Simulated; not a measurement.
# MnS2H2, r2SCAN with spin-orbit coupling: a self-consistent calculation at fixed positions

Program: an electronic-structure code (development build), plane waves with its own PAW datasets. The cell is a known structure type with other elements put in, then strained and with its atoms displaced. It was generated, and needn't be a real material.

## Input

Lengths are in Å, energies in eV and positions fractional. Keys for the starting density, mixing and convergence are left out.

```yaml
crystal:
  lattice:
    - [1.971861, 3.434886, -0.106983]
    - [-1.983126, 3.44139, -0.0218]
    - [-0.117422, -0.102492, 5.303298]
  atoms:
    - { symbol: Mn, position: [0.000982, 0.007573, 0.006648], spin: 4.5, spin_axis: [-0.02213, -0.01932, 0.99957] }
    - { symbol: S, position: [0.347099, 0.339734, 0.220751] }
    - { symbol: S, position: [0.695284, 0.681233, 0.763207] }
    - { symbol: H, position: [0.355413, 0.342621, 0.44075] }
    - { symbol: H, position: [0.674195, 0.66726, 0.566434] }
kpoints:
  mp_grid: { grid: [5, 5, 4], shift: [0.0, 0.0, 0.0] }
magnetization:
  noncollinear: true
  spin_orbit: true
scf:
  occupations: { method: gaussian, width: 0.1707 }
hamiltonian:
  pseudopotentials: { kind: paw_fr }
  xc: r2scan
basis:
  ecutwfc: 500
```

## Result

- Free energy: -5745.4953 eV per cell, -1149.0991 eV per atom (its zero depends on the PAW datasets)
- Energy extrapolated to zero smearing: -5745.4953 eV per cell
- Valence electrons: 29
- k-points at the start of the run: 100
- Spin: spinor wavefunctions
- Total spin moment of the cell: about (-0.1, -0.1, 5.0) μB

Electrons near each atom are the smooth valence density's integral over a sphere (radii in Å: Mn 1.40, S 1.32, H 0.66). The spheres may overlap, only waves up to 11 Å⁻¹ are summed, and the values aren't ionic charges. The spin moments are the program's own, under a smooth weight round each atom that overlaps its neighbours', so an atom can show some of a neighbour's spin and they needn't add up to the total.

| Atom | Electrons | Spin moment (x, y, z), μB |
|---|---|---|
| Mn 1 | 13.92 | -0.09, -0.08, 4.19 |
| S 2 | 5.80 | 0.00, 0.00, 0.14 |
| S 3 | 5.89 | 0.00, 0.00, 0.13 |
| H 4 | 0.96 | 0.00, 0.00, 0.06 |
| H 5 | 1.14 | 0.00, 0.00, 0.07 |

Long-wave Fourier components of the smooth valence density, as its integral over the cell times exp(-iG·r), in electrons:

| h k l | d, Å | Re | Im |
|---|---|---|---|
| 0 0 1 | 5.297 | 12.6 | -0.41 |
| 1 1 0 | 3.436 | 6.90 | 0.17 |
| 0 1 0 | 3.433 | 7.26 | -0.27 |
| 1 0 0 | 3.419 | 7.41 | 0.42 |
| 1 0 -1 | 2.950 | 15.4 | -0.49 |
| 1 1 -1 | 2.934 | 5.79 | 1.04 |
| 0 1 1 | 2.906 | 5.52 | -0.87 |
| 0 1 -1 | 2.856 | 14.9 | -0.54 |
| 1 1 1 | 2.834 | 14.4 | -1.62 |
| 1 0 1 | 2.801 | 5.65 | -0.15 |
| 0 0 2 | 2.648 | 6.06 | -1.28 |
| 1 0 -2 | 2.154 | 8.73 | 0.33 |
| 1 1 -2 | 2.137 | 9.21 | -0.04 |
| 0 1 2 | 2.116 | 8.77 | -1.04 |

This state isn't known to be the ground state.
